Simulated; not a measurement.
# TlMg2Sm, PBE: a self-consistent calculation at fixed positions

Program: an electronic-structure code (development build), plane waves with its own PAW datasets. The cell is a known structure type with other elements put in, then strained and with its atoms displaced. It was generated, and needn't be a real material.

## Input

Lengths are in Å, energies in eV and positions fractional. Keys for the starting density, mixing and convergence are left out.

```yaml
crystal:
  lattice:
    - [-0.001386, 3.742332, 3.750335]
    - [3.740162, 0.006482, 3.742467]
    - [3.742455, 3.736756, 0.00419]
  atoms:
    - { symbol: Tl, position: [0.022878, 0.051861, 0.925585] }
    - { symbol: Mg, position: [0.250245, 0.239518, 0.22943] }
    - { symbol: Mg, position: [0.817651, 0.734165, 0.732685] }
    - { symbol: Sm, position: [0.529033, 0.482407, 0.501292] }
kpoints:
  mp_grid: { grid: [4, 4, 4], shift: [0.0, 0.5, 0.5] }
magnetization:
  spin_polarized: false
scf:
  occupations: { method: fermi_dirac }
  lower_state_search: "off"
hamiltonian:
  pseudopotentials: { kind: paw }
  xc: pbe
basis:
  ecutwfc: 420
```

## Result

- Free energy: -23531.9814 eV per cell, -5882.9953 eV per atom (its zero depends on the PAW datasets)
- Energy extrapolated to zero smearing: -23531.5545 eV per cell
- Valence electrons: 49
- k-points at the start of the run: 32
- Spin: not polarised

Electrons near each atom are the smooth valence density's integral over a sphere (radii in Å: Tl 1.40, Mg 1.40, Sm 1.40). The spheres may overlap, only waves up to 11 Å⁻¹ are summed, and the values aren't ionic charges.

| Atom | Electrons |
|---|---|
| Tl 1 | 11.32 |
| Mg 2 | 8.92 |
| Mg 3 | 8.92 |
| Sm 4 | 13.76 |

Long-wave Fourier components of the smooth valence density, as its integral over the cell times exp(-iG·r), in electrons:

| h k l | d, Å | Re | Im |
|---|---|---|---|
| 1 0 0 | 4.325 | 1.45 | -0.01 |
| 1 1 1 | 4.323 | -5.33 | 0.94 |
| 0 0 1 | 4.317 | -2.86 | 4.36 |
| 0 1 0 | 4.313 | -2.72 | -4.29 |
| 1 1 0 | 3.744 | 2.87 | -2.57 |
| 0 1 1 | 3.742 | 3.56 | -0.85 |
| 1 0 1 | 3.736 | 3.18 | 2.11 |
| 2 1 1 | 2.649 | 25.1 | -5.54 |
| 1 0 -1 | 2.648 | 24.7 | -8.97 |
| 1 2 1 | 2.646 | 26.3 | -0.74 |
| 1 1 2 | 2.644 | 25.8 | 3.37 |
| 1 -1 0 | 2.644 | 25.4 | -4.90 |
| 0 1 -1 | 2.640 | 24.9 | -3.79 |
| 2 1 0 | 2.260 | -6.89 | 0.54 |

This state isn't known to be the ground state.
